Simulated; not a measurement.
# Bi6K6S12, r2SCAN: a self-consistent calculation at fixed positions

Program: an electronic-structure code (development build), plane waves with its own PAW datasets. The cell is a slab in vacuum. It was generated, and needn't be a real material.

## Input

Lengths are in Å, energies in eV and positions fractional. Keys for the starting density, mixing and convergence are left out.

```yaml
crystal:
  lattice:
    - [4.122205, 0.0, 0.0]
    - [2.127671, -3.490647, 0.0]
    - [0.0, 0.0, 51.614058]
  atoms:
    - { symbol: Bi, position: [0.79309, 0.95935, 0.046627] }
    - { symbol: Bi, position: [0.481611, 0.5961, 0.193271] }
    - { symbol: Bi, position: [0.098578, 0.228023, 0.334259] }
    - { symbol: Bi, position: [0.677103, 0.905807, 0.470566] }
    - { symbol: Bi, position: [0.293232, 0.599696, 0.612912] }
    - { symbol: Bi, position: [0.91776, 0.278561, 0.753734] }
    - { symbol: K, position: [0.17505, 0.183279, 0.117121] }
    - { symbol: K, position: [0.779344, 0.919586, 0.25902] }
    - { symbol: K, position: [0.385959, 0.543732, 0.397137] }
    - { symbol: K, position: [0.9512, 0.262704, 0.538293] }
    - { symbol: K, position: [0.571091, 0.991657, 0.679406] }
    - { symbol: K, position: [0.218551, 0.61557, 0.820556] }
    - { symbol: S, position: [0.519396, 0.540987, 0.077023] }
    - { symbol: S, position: [0.128386, 0.188787, 0.225656] }
    - { symbol: S, position: [0.687551, 0.942765, 0.355654] }
    - { symbol: S, position: [0.37979, 0.581652, 0.499168] }
    - { symbol: S, position: [0.98282, 0.270872, 0.636864] }
    - { symbol: S, position: [0.551326, 0.909091, 0.778936] }
    - { symbol: S, position: [0.258126, 0.188775, 0.019557] }
    - { symbol: S, position: [0.912017, 0.846882, 0.167833] }
    - { symbol: S, position: [0.484197, 0.539128, 0.30316] }
    - { symbol: S, position: [0.992739, 0.298572, 0.441732] }
    - { symbol: S, position: [0.625653, 0.905308, 0.578293] }
    - { symbol: S, position: [0.276445, 0.609012, 0.721939] }
kpoints:
  mp_grid: { grid: [5, 5, 1], shift: [0.0, 0.5, 0.0] }
magnetization:
  spin_polarized: false
scf:
  occupations: { method: methfessel_paxton, width: 0.019 }
  lower_state_search: "off"
hamiltonian:
  pseudopotentials: { kind: paw }
  xc: r2scan
basis:
  ecutwfc: 500
```

## Result

- Free energy: -94606.7358 eV per cell, -3941.9473 eV per atom (its zero depends on the PAW datasets)
- Energy extrapolated to zero smearing: -94606.7355 eV per cell
- Valence electrons: 216
- k-points at the start of the run: 13
- Spin: not polarised

Electrons near each atom are the smooth valence density's integral over a sphere (radii in Å: Bi 1.40, K 1.40, S 1.32). The spheres may overlap, only waves up to 11 Å⁻¹ are summed, and the values aren't ionic charges.

| Atom | Electrons |
|---|---|
| Bi 1 | 12.77 |
| Bi 2 | 12.74 |
| Bi 3 | 12.80 |
| Bi 4 | 12.67 |
| Bi 5 | 12.66 |
| Bi 6 | 12.71 |
| K 7 | 7.84 |
| K 8 | 7.91 |
| K 9 | 7.85 |
| K 10 | 7.88 |
| K 11 | 7.85 |
| K 12 | 7.83 |
| S 13 | 5.34 |
| S 14 | 5.36 |
| S 15 | 5.55 |
| S 16 | 5.37 |
| S 17 | 5.44 |
| S 18 | 5.44 |
| S 19 | 5.33 |
| S 20 | 5.42 |
| S 21 | 5.28 |
| S 22 | 5.35 |
| S 23 | 5.23 |
| S 24 | 5.27 |

Long-wave Fourier components of the smooth valence density, as its integral over the cell times exp(-iG·r), in electrons:

| h k l | d, Å | Re | Im |
|---|---|---|---|
| 0 0 1 | 51.614 | -34.7 | -19.4 |
| 0 0 2 | 25.807 | -17.7 | -27.5 |
| 0 0 3 | 17.205 | 2.15 | -27.5 |
| 0 0 4 | 12.903 | 14.3 | -19.2 |
| 0 0 5 | 10.323 | 15.6 | -6.93 |
| 0 0 6 | 8.602 | 5.00 | -2.06 |
| 0 0 7 | 7.373 | -27.6 | -44.0 |
| 0 0 8 | 6.452 | -3.86 | 12.5 |
| 0 0 9 | 5.735 | -4.69 | -2.45 |
| 0 0 10 | 5.161 | -9.95 | -8.14 |
| 0 0 11 | 4.692 | 0.33 | -7.30 |
| 0 0 12 | 4.301 | -1.42 | -10.2 |
| 0 0 13 | 3.970 | -3.29 | -1.40 |
| 0 0 14 | 3.687 | -45.0 | 32.2 |

This state isn't known to be the ground state.
